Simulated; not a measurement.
# Ti3GaF6, PBE: a self-consistent calculation at fixed positions

Program: an electronic-structure code (development build), plane waves with its own PAW datasets. The cell is a known structure type with other elements put in, at an estimated volume. It was generated, and needn't be a real material.

## Input

Lengths are in Å, energies in eV and positions fractional. Keys for the starting density, mixing and convergence are left out.

```yaml
crystal:
  lattice:
    - [0.0, 3.848568, 3.848568]
    - [3.848568, 0.0, 3.848568]
    - [3.848568, 3.848568, 0.0]
  atoms:
    - { symbol: Ti, position: [0.75, 0.75, 0.75] }
    - { symbol: Ti, position: [0.25, 0.25, 0.25] }
    - { symbol: Ti, position: [0.0, 0.0, 0.0] }
    - { symbol: Ga, position: [0.5, 0.5, 0.5] }
    - { symbol: F, position: [0.2965, 0.7035, 0.7035] }
    - { symbol: F, position: [0.7035, 0.2965, 0.7035] }
    - { symbol: F, position: [0.7035, 0.2965, 0.2965] }
    - { symbol: F, position: [0.2965, 0.7035, 0.2965] }
    - { symbol: F, position: [0.7035, 0.7035, 0.2965] }
    - { symbol: F, position: [0.2965, 0.2965, 0.7035] }
kpoints:
  mp_grid: { grid: [4, 4, 4], shift: [0.0, 0.0, 0.0] }
magnetization:
  spin_polarized: false
scf:
  occupations: { method: fermi_dirac }
  lower_state_search: "off"
hamiltonian:
  pseudopotentials: { kind: paw }
  xc: pbe
basis:
  ecutwfc: 420
```

## Result

- Free energy: -16116.7587 eV per cell, -1611.6759 eV per atom (its zero depends on the PAW datasets)
- Energy extrapolated to zero smearing: -16116.4491 eV per cell
- Valence electrons: 91
- k-points at the start of the run: 8
- Spin: not polarised

Electrons near each atom are the smooth valence density's integral over a sphere (radii in Å: Ti 1.40, Ga 1.40, F 0.96). The spheres may overlap, only waves up to 11 Å⁻¹ are summed, and the values aren't ionic charges.

| Atom | Electrons |
|---|---|
| Ti 1 | 10.50 |
| Ti 2 | 10.50 |
| Ti 3 | 10.78 |
| Ga 4 | 21.14 |
| F 5 | 6.97 |
| F 6 | 6.97 |
| F 7 | 6.97 |
| F 8 | 6.97 |
| F 9 | 6.97 |
| F 10 | 6.97 |

Long-wave Fourier components of the smooth valence density, as its integral over the cell times exp(-iG·r), in electrons:

| h k l | d, Å | Re | Im |
|---|---|---|---|
| 0 0 1 | 4.444 | -12.1 | 0.00 |
| 0 1 0 | 4.444 | -12.1 | 0.00 |
| 1 0 0 | 4.444 | -12.1 | 0.00 |
| 1 1 1 | 4.444 | -12.1 | 0.00 |
| 0 1 1 | 3.849 | 15.6 | 0.00 |
| 1 0 1 | 3.849 | 15.6 | 0.00 |
| 1 1 0 | 3.849 | 15.6 | 0.00 |
| 0 1 -1 | 2.721 | 22.1 | 0.00 |
| 1 0 -1 | 2.721 | 22.1 | 0.00 |
| 1 1 2 | 2.721 | 22.1 | 0.00 |
| 1 2 1 | 2.721 | 22.1 | 0.00 |
| 1 -1 0 | 2.721 | 22.1 | 0.00 |
| 2 1 1 | 2.721 | 22.1 | 0.00 |
| 0 1 2 | 2.321 | -0.25 | 0.00 |

This state isn't known to be the ground state.
